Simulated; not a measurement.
# CBr, r2SCAN with spin-orbit coupling: a self-consistent calculation at fixed positions

Program: an electronic-structure code (development build), plane waves with its own PAW datasets. The cell is a known structure type with other elements put in, then strained and with its atoms displaced. It was generated, and needn't be a real material.

## Input

Lengths are in Å, energies in eV and positions fractional. Keys for the starting density, mixing and convergence are left out.

```yaml
crystal:
  lattice:
    - [-0.067876, 2.926106, 2.89825]
    - [2.877429, 0.026928, 2.803447]
    - [2.909534, 2.863407, -0.005177]
  atoms:
    - { symbol: C, position: [0.93114, 0.984554, 0.009307] }
    - { symbol: Br, position: [0.570906, 0.415824, 0.517577] }
kpoints:
  mp_grid: { grid: [5, 6, 5], shift: [0.0, 0.0, 0.0] }
magnetization:
  noncollinear: true
  spin_orbit: true
scf:
  occupations: { method: methfessel_paxton, width: 0.0602 }
hamiltonian:
  pseudopotentials: { kind: paw_fr }
  xc: r2scan
basis:
  ecutwfc: 500
```

## Result

- Free energy: -3034.8326 eV per cell, -1517.4163 eV per atom (its zero depends on the PAW datasets)
- Energy extrapolated to zero smearing: -3034.8327 eV per cell
- Valence electrons: 11
- k-points at the start of the run: 76
- Spin: spinor wavefunctions, with every site's spin moment under 0.01 μB

Electrons near each atom are the smooth valence density's integral over a sphere (radii in Å: C 1.06, Br 1.40). The spheres may overlap, only waves up to 11 Å⁻¹ are summed, and the values aren't ionic charges.

| Atom | Electrons |
|---|---|
| C 1 | 2.90 |
| Br 2 | 5.82 |

Long-wave Fourier components of the smooth valence density, as its integral over the cell times exp(-iG·r), in electrons:

| h k l | d, Å | Re | Im |
|---|---|---|---|
| 1 0 0 | 3.421 | -0.92 | 2.45 |
| 0 0 1 | 3.322 | -0.92 | 0.23 |
| 1 1 1 | 3.316 | -1.19 | 1.15 |
| 0 1 0 | 3.273 | -0.48 | -1.39 |
| 0 1 1 | 2.926 | 4.34 | 1.14 |
| 1 0 1 | 2.880 | 4.10 | -0.67 |
| 1 1 0 | 2.851 | 4.17 | 1.17 |
| 1 0 -1 | 2.078 | 1.79 | 0.19 |
| 1 -1 0 | 2.064 | 1.50 | -0.41 |
| 2 1 1 | 2.058 | 1.46 | 0.41 |
| 1 1 2 | 2.041 | 1.87 | 0.30 |
| 1 2 1 | 2.008 | 1.52 | 0.90 |
| 0 1 -1 | 1.996 | 1.67 | 0.65 |
| 1 -1 -1 | 1.786 | 0.43 | 0.49 |

A later search on this cell and these settings reached a lower state, so the state above isn't the ground state.
